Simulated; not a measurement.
# Sm4Se4, PBE: a self-consistent calculation at fixed positions

Program: an electronic-structure code (development build), plane waves with its own PAW datasets. The cell is strained, with displaced atoms. It was generated, and needn't be a real material.

## Input

Lengths are in Å, energies in eV and positions fractional. Keys for the starting density, mixing and convergence are left out.

```yaml
crystal:
  lattice:
    - [-6.380207, -0.256989, -0.019389]
    - [0.019389, 0.009282, 6.230462]
    - [3.456787, 6.698223, 3.134208]
  atoms:
    - { symbol: Sm, position: [0.900744, 0.064352, 0.91672] }
    - { symbol: Sm, position: [0.504357, 0.506961, 0.017832] }
    - { symbol: Sm, position: [0.810504, 0.786309, 0.500327] }
    - { symbol: Sm, position: [0.220736, 0.201044, 0.486049] }
    - { symbol: Se, position: [0.790647, 0.243919, 0.461198] }
    - { symbol: Se, position: [0.224182, 0.706677, 0.466087] }
    - { symbol: Se, position: [0.974334, 0.475411, 0.973098] }
    - { symbol: Se, position: [0.503042, 0.959028, 0.984804] }
kpoints:
  mp_grid: { grid: [3, 3, 3], shift: [0.5, 0.5, 0.5] }
magnetization:
  spin_polarized: false
scf:
  occupations: { method: fermi_dirac }
  lower_state_search: "off"
hamiltonian:
  pseudopotentials: { kind: paw }
  xc: pbe
basis:
  ecutwfc: 420
```

## Result

- Free energy: -54849.0116 eV per cell, -6856.1265 eV per atom (its zero depends on the PAW datasets)
- Energy extrapolated to zero smearing: -54847.3030 eV per cell
- Valence electrons: 128
- k-points at the start of the run: 14
- Spin: not polarised

Electrons near each atom are the smooth valence density's integral over a sphere (radii in Å: Sm 1.40, Se 1.40). The spheres may overlap, only waves up to 11 Å⁻¹ are summed, and the values aren't ionic charges.

| Atom | Electrons |
|---|---|
| Sm 1 | 13.69 |
| Sm 2 | 13.69 |
| Sm 3 | 13.70 |
| Sm 4 | 13.72 |
| Se 5 | 15.19 |
| Se 6 | 14.99 |
| Se 7 | 15.03 |
| Se 8 | 15.08 |

Long-wave Fourier components of the smooth valence density, as the integral over the cell of the density times exp(-iG·r), in electrons:

| h k l | d, Å | Re | Im |
|---|---|---|---|
| 0 0 1 | 6.549 | -1.40 | 1.35 |
| 1 0 -1 | 5.912 | -12.3 | 4.45 |
| 0 1 1 | 5.632 | -5.37 | 4.33 |
| 0 1 0 | 5.621 | 2.26 | -3.27 |
| 1 0 0 | 5.554 | 10.5 | 9.45 |
| 1 -1 -1 | 4.466 | -2.66 | 7.26 |
| 1 1 0 | 4.439 | 2.67 | -1.70 |
| 1 -1 -2 | 3.792 | -1.30 | 22.6 |
| 1 1 -1 | 3.769 | -9.31 | -5.36 |
| 1 0 -2 | 3.742 | 8.49 | -9.54 |
| 1 -1 0 | 3.595 | -12.2 | 14.3 |
| 1 1 1 | 3.587 | -9.93 | -12.6 |
| 0 1 2 | 3.580 | 3.95 | 7.97 |
| 0 1 -1 | 3.571 | -5.48 | -6.90 |

This state isn't known to be the ground state. Spin polarisation was switched off, and a magnetic state may lie much lower.
